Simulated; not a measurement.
# Ta2Fe2, PBEsol: a self-consistent calculation at fixed positions

Program: an electronic-structure code (development build), plane waves with its own PAW datasets. The cell is a known structure type with other elements put in, at an estimated volume, with no exact symmetry. It was generated, and needn't be a real material.

## Input

Lengths are in Å, energies in eV and positions fractional. Keys for the starting density, mixing and convergence are left out.

```yaml
crystal:
  lattice:
    - [2.99474, -0.001931, -0.001882]
    - [-0.003862, 5.986666, 0.001704]
    - [-0.001882, 0.000852, 2.996692]
  atoms:
    - { symbol: Ta, position: [0.501271, 0.24735, 0.498249] }
    - { symbol: Fe, position: [0.98948, 0.0034905, 0.020023], spin: 3.24, spin_axis: [0.0, 0.0, 1.0] }
    - { symbol: Ta, position: [0.501271, 0.74735, 0.498249] }
    - { symbol: Fe, position: [0.98948, 0.5034905, 0.020023], spin: 3.24, spin_axis: [0.4661, 0.0, -0.88473] }
kpoints:
  mp_grid: { grid: [6, 3, 6], shift: [0.0, 0.5, 0.5] }
magnetization:
  noncollinear: true
  spin_orbit: false
scf:
  occupations: { method: fermi_dirac, width: 0.1476 }
hamiltonian:
  pseudopotentials: { kind: paw }
  xc: pbesol
basis:
  ecutwfc: 420
```

## Result

The moments were held by a constraint that the input above leaves out: spin_locking {"lock_directions": true}.

- Free energy: -28511.4119 eV per cell, -7127.8530 eV per atom (its zero depends on the PAW datasets)
- Energy extrapolated to zero smearing: -28511.2682 eV per cell
- Valence electrons: 58
- k-points at the start of the run: 54
- Spin: spinor wavefunctions
- Total spin moment of the cell: about (0.4, 0.0, 0.1) μB

Electrons near each atom are the smooth valence density's integral over a sphere (radii in Å: Ta 1.40, Fe 1.40). The spheres may overlap, only waves up to 11 Å⁻¹ are summed, and the values aren't ionic charges. The spin moments are the program's own, under a smooth weight round each atom that overlaps its neighbours', so an atom can show some of a neighbour's spin and they needn't add up to the total.

| Atom | Electrons | Spin moment (x, y, z), μB |
|---|---|---|
| Ta 1 | 11.57 | -0.01, 0.00, -0.01 |
| Fe 2 | 16.34 | 0.01, 0.00, 0.88 |
| Ta 3 | 11.57 | -0.01, 0.00, 0.01 |
| Fe 4 | 16.34 | 0.41, 0.00, -0.77 |

Long-wave Fourier components of the smooth valence density, as its integral over the cell times exp(-iG·r), in electrons:

| h k l | d, Å | Re | Im |
|---|---|---|---|
| 0 0 1 | 2.997 | 9.64 | -3.06 |
| 1 0 0 | 2.995 | 9.78 | 1.64 |
| 0 2 0 | 2.993 | 9.81 | -1.46 |
| 1 0 -1 | 2.120 | 25.0 | 3.23 |
| 1 -2 0 | 2.119 | 25.2 | 1.63 |
| 0 2 1 | 2.118 | 25.0 | -2.65 |
| 0 2 -1 | 2.117 | 25.2 | 1.62 |
| 1 0 1 | 2.117 | 25.3 | -1.03 |
| 1 2 0 | 2.116 | 25.3 | 0.59 |
| 1 -2 -1 | 1.731 | 8.89 | 3.56 |
| 1 -2 1 | 1.729 | 9.28 | -0.08 |
| 1 2 -1 | 1.729 | 9.13 | 2.01 |
| 1 2 1 | 1.728 | 9.20 | -1.63 |
| 0 0 2 | 1.498 | 14.5 | -2.85 |
